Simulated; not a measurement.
# Pr3InO, PBE: a self-consistent calculation at fixed positions

Program: an electronic-structure code (development build), plane waves with its own PAW datasets. The cell is strained, with displaced atoms. It was generated, and needn't be a real material.

## Input

Lengths are in Å, energies in eV and positions fractional. Keys for the starting density, mixing and convergence are left out.

```yaml
crystal:
  lattice:
    - [5.116568, -0.010636, -0.014017]
    - [-0.010636, 4.989569, 0.028169]
    - [-0.014017, 0.028169, 5.066634]
  atoms:
    - { symbol: Pr, position: [0.015065, 0.51339, 0.525826] }
    - { symbol: Pr, position: [0.4685, 0.029993, 0.489563] }
    - { symbol: Pr, position: [0.52295, 0.47469, 0.023405] }
    - { symbol: In, position: [0.02131, 0.003967, 0.038355] }
    - { symbol: O, position: [0.478406, 0.495534, 0.482808] }
kpoints:
  mp_grid: { grid: [4, 4, 4], shift: [0.5, 0.0, 0.0] }
magnetization:
  spin_polarized: false
scf:
  occupations: { method: fermi_dirac }
  lower_state_search: "off"
hamiltonian:
  pseudopotentials: { kind: paw }
  xc: pbe
basis:
  ecutwfc: 420
```

## Result

- Free energy: -26971.3646 eV per cell, -5394.2729 eV per atom (its zero depends on the PAW datasets)
- Energy extrapolated to zero smearing: -26970.7489 eV per cell
- Valence electrons: 58
- k-points at the start of the run: 32
- Spin: not polarised

Electrons near each atom are the smooth valence density's integral over a sphere (radii in Å: Pr 1.40, In 1.40, O 0.95). The spheres may overlap, only waves up to 11 Å⁻¹ are summed, and the values aren't ionic charges.

| Atom | Electrons |
|---|---|
| Pr 1 | 10.48 |
| Pr 2 | 10.52 |
| Pr 3 | 10.49 |
| In 4 | 11.47 |
| O 5 | 5.66 |

Long-wave Fourier components of the smooth valence density, as its integral over the cell times exp(-iG·r), in electrons:

| h k l | d, Å | Re | Im |
|---|---|---|---|
| 1 0 0 | 5.117 | -3.98 | -3.57 |
| 0 0 1 | 5.066 | -4.37 | -3.62 |
| 0 1 0 | 4.989 | -4.09 | -2.88 |
| 1 0 -1 | 3.610 | 6.55 | 1.50 |
| 1 0 1 | 3.590 | 6.16 | 3.60 |
| 1 -1 0 | 3.579 | 6.75 | -5.05 |
| 0 1 1 | 3.575 | 6.11 | -2.50 |
| 1 1 0 | 3.565 | 6.55 | 0.74 |
| 0 1 -1 | 3.535 | 6.93 | 1.67 |
| 1 -1 -1 | 2.940 | 18.8 | 2.67 |
| 1 1 1 | 2.921 | 18.3 | -6.15 |
| 1 1 -1 | 2.910 | 18.8 | 0.82 |
| 1 -1 1 | 2.907 | 17.4 | -4.35 |
| 2 0 0 | 2.558 | 22.4 | -1.00 |

This state isn't known to be the ground state.
